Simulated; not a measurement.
# Cd3P4Ni4, r2SCAN: a self-consistent calculation at fixed positions

Program: an electronic-structure code (development build), plane waves with its own PAW datasets. The cell is a known structure type with other elements put in, at an estimated volume. It was generated, and needn't be a real material.

## Input

Lengths are in Å, energies in eV and positions fractional. Keys for the starting density, mixing and convergence are left out.

```yaml
crystal:
  lattice:
    - [-3.588508, 3.588508, 3.588508]
    - [3.588508, -3.588508, 3.588508]
    - [3.588508, 3.588508, -3.588508]
  atoms:
    - { symbol: Cd, position: [0.0, 0.5, 0.5] }
    - { symbol: Cd, position: [0.5, 0.0, 0.5] }
    - { symbol: Cd, position: [0.5, 0.5, 0.0] }
    - { symbol: P, position: [0.58, 0.58, 0.58] }
    - { symbol: P, position: [0.42, 0.0, 0.0] }
    - { symbol: P, position: [0.0, 0.0, 0.42] }
    - { symbol: P, position: [0.0, 0.42, 0.0] }
    - { symbol: Ni, position: [0.24, 0.24, 0.24] }
    - { symbol: Ni, position: [0.76, 0.0, 0.0] }
    - { symbol: Ni, position: [0.0, 0.0, 0.76] }
    - { symbol: Ni, position: [0.0, 0.76, 0.0] }
kpoints:
  mp_grid: { grid: [4, 4, 4], shift: [0.5, 0.5, 0.5] }
magnetization:
  spin_polarized: false
scf:
  occupations: { method: fermi_dirac }
  lower_state_search: "off"
hamiltonian:
  pseudopotentials: { kind: paw }
  xc: r2scan
basis:
  ecutwfc: 500
```

## Result

- Free energy: -51222.1190 eV per cell, -4656.5563 eV per atom (its zero depends on the PAW datasets)
- Energy extrapolated to zero smearing: -51221.9864 eV per cell
- Valence electrons: 152
- k-points at the start of the run: 6
- Spin: not polarised

Electrons near each atom are the smooth valence density's integral over a sphere (radii in Å: Cd 1.40, P 1.39, Ni 1.38). The spheres may overlap, only waves up to 11 Å⁻¹ are summed, and the values aren't ionic charges.

| Atom | Electrons |
|---|---|
| Cd 1 | 18.55 |
| Cd 2 | 18.55 |
| Cd 3 | 18.55 |
| P 4 | 4.57 |
| P 5 | 4.57 |
| P 6 | 4.57 |
| P 7 | 4.57 |
| Ni 8 | 17.94 |
| Ni 9 | 17.94 |
| Ni 10 | 17.94 |
| Ni 11 | 17.94 |

Long-wave Fourier components of the smooth valence density, as its integral over the cell times exp(-iG·r), in electrons:

| h k l | d, Å | Re | Im |
|---|---|---|---|
| 1 0 -1 | 5.075 | 18.2 | 0.00 |
| 1 -1 0 | 5.075 | 18.2 | 0.00 |
| 0 0 1 | 5.075 | 18.2 | 0.00 |
| 0 1 0 | 5.075 | 18.2 | 0.00 |
| 0 1 -1 | 5.075 | 18.2 | 0.00 |
| 1 0 0 | 5.075 | 18.2 | 0.00 |
| 1 -1 -1 | 3.588 | 39.9 | 0.00 |
| 1 1 -1 | 3.588 | 39.9 | 0.00 |
| 1 -1 1 | 3.588 | 39.9 | 0.00 |
| 0 1 1 | 2.930 | -11.8 | 22.3 |
| 0 1 -2 | 2.930 | -11.8 | 22.3 |
| 0 2 -1 | 2.930 | -11.8 | -22.3 |
| 1 0 1 | 2.930 | -11.8 | 22.3 |
| 1 0 -2 | 2.930 | -11.8 | 22.3 |

This state isn't known to be the ground state.
